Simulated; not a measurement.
# Sc7AgSb4, PBE: a self-consistent calculation at fixed positions

Program: an electronic-structure code (development build), plane waves with its own PAW datasets. The cell is a crystal's, with a point defect. It was generated, and needn't be a real material.

## Input

Lengths are in Å, energies in eV and positions fractional. Keys for the starting density, mixing and convergence are left out.

```yaml
crystal:
  lattice:
    - [8.487958, -0.044078, 0.048265]
    - [-0.022039, 4.212757, -0.047307]
    - [4.28876, -0.109823, 7.818433]
  atoms:
    - { symbol: Sc, position: [0.380917, 0.240285, 0.997015] }
    - { symbol: Sc, position: [0.873456, 0.243074, 0.004811] }
    - { symbol: Sc, position: [0.125001, 0.741735, 0.999398] }
    - { symbol: Sc, position: [0.609555, 0.750093, 0.007929] }
    - { symbol: Sc, position: [0.460727, 0.237119, 0.338863] }
    - { symbol: Sc, position: [0.959296, 0.266452, 0.346197] }
    - { symbol: Ag, position: [0.054368, 0.758463, 0.645915] }
    - { symbol: Sc, position: [0.543196, 0.773605, 0.659376] }
    - { symbol: Sb, position: [0.268621, 0.261962, 0.718638] }
    - { symbol: Sb, position: [0.758451, 0.251169, 0.723663] }
    - { symbol: Sb, position: [0.23402, 0.738196, 0.279943] }
    - { symbol: Sb, position: [0.742508, 0.736623, 0.260594] }
kpoints:
  mp_grid: { grid: [3, 4, 3], shift: [0.5, 0.5, 0.0] }
magnetization:
  spin_polarized: false
scf:
  occupations: { method: fermi_dirac, width: 0.0697 }
  lower_state_search: "off"
hamiltonian:
  pseudopotentials: { kind: paw }
  xc: pbe
basis:
  ecutwfc: 420
```

## Result

- Free energy: -48486.6312 eV per cell, -4040.5526 eV per atom (its zero depends on the PAW datasets)
- Energy extrapolated to zero smearing: -48486.5216 eV per cell
- Valence electrons: 156
- k-points at the start of the run: 18
- Spin: not polarised

Electrons near each atom are the smooth valence density's integral over a sphere (radii in Å: Sc 1.40, Ag 1.40, Sb 1.40). The spheres may overlap, only waves up to 11 Å⁻¹ are summed, and the values aren't ionic charges.

| Atom | Electrons |
|---|---|
| Sc 1 | 9.65 |
| Sc 2 | 9.62 |
| Sc 3 | 9.62 |
| Sc 4 | 9.65 |
| Sc 5 | 9.46 |
| Sc 6 | 9.44 |
| Ag 7 | 17.95 |
| Sc 8 | 9.45 |
| Sb 9 | 13.27 |
| Sb 10 | 13.27 |
| Sb 11 | 13.31 |
| Sb 12 | 13.34 |

Long-wave Fourier components of the smooth valence density, as its integral over the cell times exp(-iG·r), in electrons:

| h k l | d, Å | Re | Im |
|---|---|---|---|
| 0 0 1 | 7.793 | 4.41 | 5.18 |
| 1 0 1 | 7.489 | -3.09 | 7.68 |
| 1 0 0 | 7.419 | 6.01 | -3.46 |
| 1 0 2 | 4.453 | -0.46 | -6.90 |
| 1 0 -1 | 4.409 | -8.85 | -0.67 |
| 2 0 1 | 4.244 | 0.48 | 7.39 |
| 0 1 0 | 4.212 | -0.46 | 7.19 |
| 0 0 2 | 3.896 | -23.2 | -10.5 |
| 2 0 2 | 3.745 | 13.0 | -1.74 |
| 0 1 -1 | 3.740 | -11.5 | -5.98 |
| 2 0 0 | 3.709 | -8.63 | -5.25 |
| 1 -1 1 | 3.703 | 6.75 | 3.32 |
| 0 1 1 | 3.671 | 11.0 | -1.07 |
| 1 1 0 | 3.665 | 1.77 | 7.95 |

This state isn't known to be the ground state.
